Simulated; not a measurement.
# Dy3Pd3Tl3, a composed functional: a self-consistent calculation at fixed positions

Program: an electronic-structure code (development build), plane waves with its own PAW datasets. The cell is a known structure type with other elements put in, then strained and with its atoms displaced. It was generated, and needn't be a real material.

## Input

Lengths are in Å, energies in eV and positions fractional. Keys for the starting density, mixing and convergence are left out.

```yaml
crystal:
  lattice:
    - [3.945443, 6.770078, 0.024066]
    - [-3.881818, 6.733344, -0.017085]
    - [0.020021, 0.001961, 3.826143]
  atoms:
    - { symbol: Dy, position: [0.608602, 0.408372, 0.491122] }
    - { symbol: Dy, position: [0.364616, 0.990689, 0.488931] }
    - { symbol: Dy, position: [0.987482, 0.615849, 0.529235] }
    - { symbol: Pd, position: [0.007169, 0.969907, 0.485492] }
    - { symbol: Tl, position: [0.265936, 0.768995, 0.042634] }
    - { symbol: Tl, position: [0.729002, 0.023714, 0.034844] }
    - { symbol: Tl, position: [0.981255, 0.259826, 0.990961] }
    - { symbol: Pd, position: [0.324106, 0.313262, 0.945094] }
    - { symbol: Pd, position: [0.671903, 0.657818, 0.997434] }
kpoints:
  mp_grid: { grid: [3, 3, 5], shift: [0.5, 0.0, 0.5] }
magnetization:
  spin_polarized: false
scf:
  occupations: { method: gaussian, width: 0.0132 }
  lower_state_search: standard
hamiltonian:
  pseudopotentials: { kind: paw }
  xc: { exchange: r2scan, correlation: pbe }
basis:
  ecutwfc: 500
```

## Result

- Free energy: -87165.9896 eV per cell, -9685.1100 eV per atom (its zero depends on the PAW datasets)
- Energy extrapolated to zero smearing: -87165.9843 eV per cell
- Valence electrons: 153
- k-points at the start of the run: 23
- Spin: not polarised

Electrons near each atom are the smooth valence density's integral over a sphere (radii in Å: Dy 1.40, Pd 1.40, Tl 1.40). The spheres may overlap, only waves up to 11 Å⁻¹ are summed, and the values aren't ionic charges.

| Atom | Electrons |
|---|---|
| Dy 1 | 17.80 |
| Dy 2 | 17.88 |
| Dy 3 | 17.79 |
| Pd 4 | 17.58 |
| Tl 5 | 11.59 |
| Tl 6 | 11.43 |
| Tl 7 | 11.47 |
| Pd 8 | 17.28 |
| Pd 9 | 17.38 |

Long-wave Fourier components of the smooth valence density, as its integral over the cell times exp(-iG·r), in electrons:

| h k l | d, Å | Re | Im |
|---|---|---|---|
| 1 0 0 | 6.799 | 2.06 | -0.41 |
| 1 1 0 | 6.752 | 2.09 | -7.22 |
| 0 1 0 | 6.744 | 2.13 | 3.13 |
| 2 1 0 | 3.918 | 5.54 | 19.5 |
| 1 -1 0 | 3.913 | 12.3 | -23.7 |
| 1 2 0 | 3.886 | 17.0 | -6.46 |
| 0 0 1 | 3.826 | -5.05 | 0.79 |
| 2 0 0 | 3.400 | 4.73 | 2.13 |
| 2 2 0 | 3.376 | 8.45 | -4.94 |
| 0 2 0 | 3.372 | 10.5 | 3.20 |
| 1 0 1 | 3.348 | -9.20 | 3.99 |
| 0 1 -1 | 3.340 | -12.6 | 0.47 |
| 1 1 1 | 3.330 | -16.6 | -9.76 |
| 1 1 -1 | 3.327 | -9.50 | 6.59 |

This state isn't known to be the ground state.
